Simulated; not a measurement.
# SnTmAu, PBE: a self-consistent calculation at fixed positions

Program: an electronic-structure code (development build), plane waves with its own PAW datasets. The cell is a known structure type with other elements put in, then strained and with its atoms displaced. It was generated, and needn't be a real material.

## Input

Lengths are in Å, energies in eV and positions fractional. Keys for the starting density, mixing and convergence are left out.

```yaml
crystal:
  lattice:
    - [0.046164, 3.437252, 3.503387]
    - [3.423252, 0.043183, 3.506369]
    - [3.316609, 3.333591, 0.149825]
  atoms:
    - { symbol: Sn, position: [0.997896, 0.938951, 0.99128] }
    - { symbol: Tm, position: [0.518058, 0.561479, 0.41421] }
    - { symbol: Au, position: [0.249992, 0.193998, 0.236873] }
kpoints:
  mp_grid: { grid: [5, 5, 5], shift: [0.0, 0.5, 0.0] }
magnetization:
  spin_polarized: false
scf:
  occupations: { method: fermi_dirac }
  lower_state_search: "off"
hamiltonian:
  pseudopotentials: { kind: paw }
  xc: pbe
basis:
  ecutwfc: 420
```

## Result

- Free energy: -32086.2107 eV per cell, -10695.4036 eV per atom (its zero depends on the PAW datasets)
- Energy extrapolated to zero smearing: -32085.9999 eV per cell
- Valence electrons: 56
- k-points at the start of the run: 63
- Spin: not polarised

Electrons near each atom are the smooth valence density's integral over a sphere (radii in Å: Sn 1.40, Tm 1.40, Au 1.40). The spheres may overlap, only waves up to 11 Å⁻¹ are summed, and the values aren't ionic charges.

| Atom | Electrons |
|---|---|
| Sn 1 | 12.28 |
| Tm 2 | 21.02 |
| Au 3 | 18.03 |

Long-wave Fourier components of the smooth valence density, as its integral over the cell times exp(-iG·r), in electrons:

| h k l | d, Å | Re | Im |
|---|---|---|---|
| 1 1 1 | 3.991 | -15.1 | 16.7 |
| 0 1 0 | 3.927 | -2.46 | -2.81 |
| 1 0 0 | 3.921 | -7.90 | -12.0 |
| 0 0 1 | 3.764 | -4.38 | -22.4 |
| 1 1 0 | 3.425 | 10.9 | -9.10 |
| 1 0 1 | 3.361 | 11.4 | 6.46 |
| 0 1 1 | 3.344 | 13.0 | 0.91 |
| 2 1 1 | 2.453 | 28.3 | 5.92 |
| 1 2 1 | 2.449 | 24.0 | 6.90 |
| 1 -1 0 | 2.394 | 27.6 | -1.86 |
| 0 1 -1 | 2.348 | 22.6 | -6.25 |
| 1 1 2 | 2.348 | 24.6 | 14.9 |
| 1 0 -1 | 2.340 | 25.8 | -9.13 |
| 2 2 1 | 2.106 | -1.93 | 4.32 |

This state isn't known to be the ground state.
